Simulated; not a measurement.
# Zn12Y4, PBE: a self-consistent calculation at fixed positions

Program: an electronic-structure code (development build), plane waves with its own PAW datasets. The cell is strained, with displaced atoms. It was generated, and needn't be a real material.

## Input

Lengths are in Å, energies in eV and positions fractional. Keys for the starting density, mixing and convergence are left out.

```yaml
crystal:
  lattice:
    - [6.766955, 0.013537, -0.057823]
    - [0.008914, 4.143644, -0.019162]
    - [-0.087391, -0.043983, 9.726512]
  atoms:
    - { symbol: Zn, position: [0.201242, 0.253422, 0.031557] }
    - { symbol: Zn, position: [0.292596, 0.768242, 0.569914] }
    - { symbol: Zn, position: [0.708524, 0.247611, 0.440528] }
    - { symbol: Zn, position: [0.791047, 0.739077, 0.936756] }
    - { symbol: Zn, position: [0.535951, 0.252387, 0.914783] }
    - { symbol: Zn, position: [0.98624, 0.768399, 0.377793] }
    - { symbol: Zn, position: [0.051272, 0.230968, 0.579661] }
    - { symbol: Zn, position: [0.479975, 0.776297, 0.097212] }
    - { symbol: "Y", position: [0.249814, 0.200361, 0.332547] }
    - { symbol: "Y", position: [0.204482, 0.802005, 0.840943] }
    - { symbol: "Y", position: [0.778385, 0.23471, 0.16531] }
    - { symbol: "Y", position: [0.753828, 0.75718, 0.667085] }
    - { symbol: Zn, position: [0.917248, 0.242548, 0.846788] }
    - { symbol: Zn, position: [0.591525, 0.714094, 0.368782] }
    - { symbol: Zn, position: [0.422951, 0.283258, 0.650207] }
    - { symbol: Zn, position: [0.066755, 0.712231, 0.157493] }
kpoints:
  mp_grid: { grid: [3, 4, 2], shift: [0.5, 0.5, 0.5] }
magnetization:
  spin_polarized: false
scf:
  occupations: { method: fermi_dirac }
  lower_state_search: "off"
hamiltonian:
  pseudopotentials: { kind: paw }
  xc: pbe
basis:
  ecutwfc: 420
```

## Result

- Free energy: -55225.9512 eV per cell, -3451.6220 eV per atom (its zero depends on the PAW datasets)
- Energy extrapolated to zero smearing: -55225.8402 eV per cell
- Valence electrons: 188
- k-points at the start of the run: 12
- Spin: not polarised

Electrons near each atom are the smooth valence density's integral over a sphere (radii in Å: Zn 1.40, Y 1.40). The spheres may overlap, only waves up to 11 Å⁻¹ are summed, and the values aren't ionic charges.

| Atom | Electrons |
|---|---|
| Zn 1 | 11.56 |
| Zn 2 | 11.59 |
| Zn 3 | 11.62 |
| Zn 4 | 11.63 |
| Zn 5 | 11.41 |
| Zn 6 | 11.58 |
| Zn 7 | 11.46 |
| Zn 8 | 11.33 |
| Y 9 | 9.02 |
| Y 10 | 9.07 |
| Y 11 | 9.00 |
| Y 12 | 8.98 |
| Zn 13 | 11.66 |
| Zn 14 | 11.55 |
| Zn 15 | 11.48 |
| Zn 16 | 11.64 |

Long-wave Fourier components of the smooth valence density, as its integral over the cell times exp(-iG·r), in electrons:

| h k l | d, Å | Re | Im |
|---|---|---|---|
| 0 0 1 | 9.725 | 0.60 | 0.16 |
| 1 0 0 | 6.766 | 5.27 | 0.80 |
| 1 0 -1 | 5.600 | -1.10 | 4.22 |
| 1 0 1 | 5.509 | 2.99 | -0.33 |
| 0 0 2 | 4.863 | 18.3 | 4.42 |
| 0 1 0 | 4.144 | 3.60 | -0.52 |
| 1 0 -2 | 3.982 | 17.6 | -5.65 |
| 1 0 2 | 3.916 | -30.0 | 2.25 |
| 0 1 -1 | 3.825 | -16.4 | -1.51 |
| 0 1 1 | 3.800 | 15.2 | 0.38 |
| 1 1 0 | 3.540 | 1.08 | -2.65 |
| 1 -1 0 | 3.527 | 4.38 | -5.13 |
| 2 0 0 | 3.383 | -1.13 | -6.85 |
| 1 1 -1 | 3.345 | -10.5 | 1.31 |

This state isn't known to be the ground state.
